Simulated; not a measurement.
# Ge2Co2Dy, a composed functional +U: a self-consistent calculation at fixed positions

Program: an electronic-structure code (development build), plane waves with its own PAW datasets. The cell is a known structure type with other elements put in, then strained and with its atoms displaced. It was generated, and needn't be a real material.

## Input

Lengths are in Å, energies in eV and positions fractional. Keys for the starting density, mixing and convergence are left out.

```yaml
crystal:
  lattice:
    - [0.007989, 3.736771, 0.059049]
    - [3.865627, 0.007989, 0.009986]
    - [1.92428, 1.7983, -4.768696]
  atoms:
    - { symbol: Ge, position: [0.342932, 0.40098, 0.22708] }
    - { symbol: Ge, position: [0.622512, 0.637298, 0.738708] }
    - { symbol: Co, position: [0.768371, 0.251982, 0.495445] }
    - { symbol: Co, position: [0.221838, 0.756358, 0.527534] }
    - { symbol: Dy, position: [0.004649, 0.995324, 0.006525] }
kpoints:
  mp_grid: { grid: [5, 5, 4], shift: [0.5, 0.0, 0.0] }
magnetization:
  spin_polarized: false
scf:
  occupations: { method: fermi_dirac }
hamiltonian:
  pseudopotentials: { kind: paw }
  xc: { exchange: r2scan, correlation: pbesol }
  hubbard:
    projectors: atomic
    sites:
      - { species: Co, l: d, u_eff: 2.44 }
      - { species: Dy, l: f, u_eff: 6.13 }
basis:
  ecutwfc: 500
```

## Result

- Free energy: -29509.3303 eV per cell, -5901.8661 eV per atom (its zero depends on the PAW datasets)
- Energy extrapolated to zero smearing: -29509.2819 eV per cell
- Valence electrons: 82
- k-points at the start of the run: 51
- Spin: not polarised

Electrons near each atom are the smooth valence density's integral over a sphere (radii in Å: Ge 1.40, Co 1.39, Dy 1.40). The spheres may overlap, only waves up to 11 Å⁻¹ are summed, and the values aren't ionic charges.

| Atom | Electrons |
|---|---|
| Ge 1 | 13.78 |
| Ge 2 | 14.06 |
| Co 3 | 17.41 |
| Co 4 | 17.49 |
| Dy 5 | 18.17 |

Eigenvalues of the Hubbard occupation matrices (for one spin):

- Co 3 3d: 0.70 0.84 0.88 0.90 0.93
- Co 4 3d: 0.71 0.85 0.88 0.89 0.93
- Dy 5 4f: 0.00 0.00 0.88 0.99 0.99 0.99 1.00

Long-wave Fourier components of the smooth valence density, as its integral over the cell times exp(-iG·r), in electrons:

| h k l | d, Å | Re | Im |
|---|---|---|---|
| 0 0 1 | 4.801 | -12.7 | 1.59 |
| 0 1 0 | 3.592 | -0.96 | 2.30 |
| 0 1 1 | 3.580 | -3.87 | 0.35 |
| 1 0 0 | 3.519 | 4.75 | -1.77 |
| 1 0 1 | 3.445 | -3.50 | -4.49 |
| 1 1 1 | 2.692 | 5.86 | 2.89 |
| 1 -1 0 | 2.681 | 5.61 | 2.08 |
| 0 1 -1 | 2.472 | 23.7 | -1.65 |
| 1 0 -1 | 2.469 | 18.2 | -0.42 |
| 0 1 2 | 2.459 | 27.3 | -0.28 |
| 0 0 2 | 2.401 | 15.5 | -7.62 |
| 1 0 2 | 2.394 | 18.5 | 2.07 |
| 1 1 0 | 2.374 | 31.5 | 0.10 |
| 1 -1 -1 | 2.360 | 29.8 | 2.33 |

This state isn't known to be the ground state.
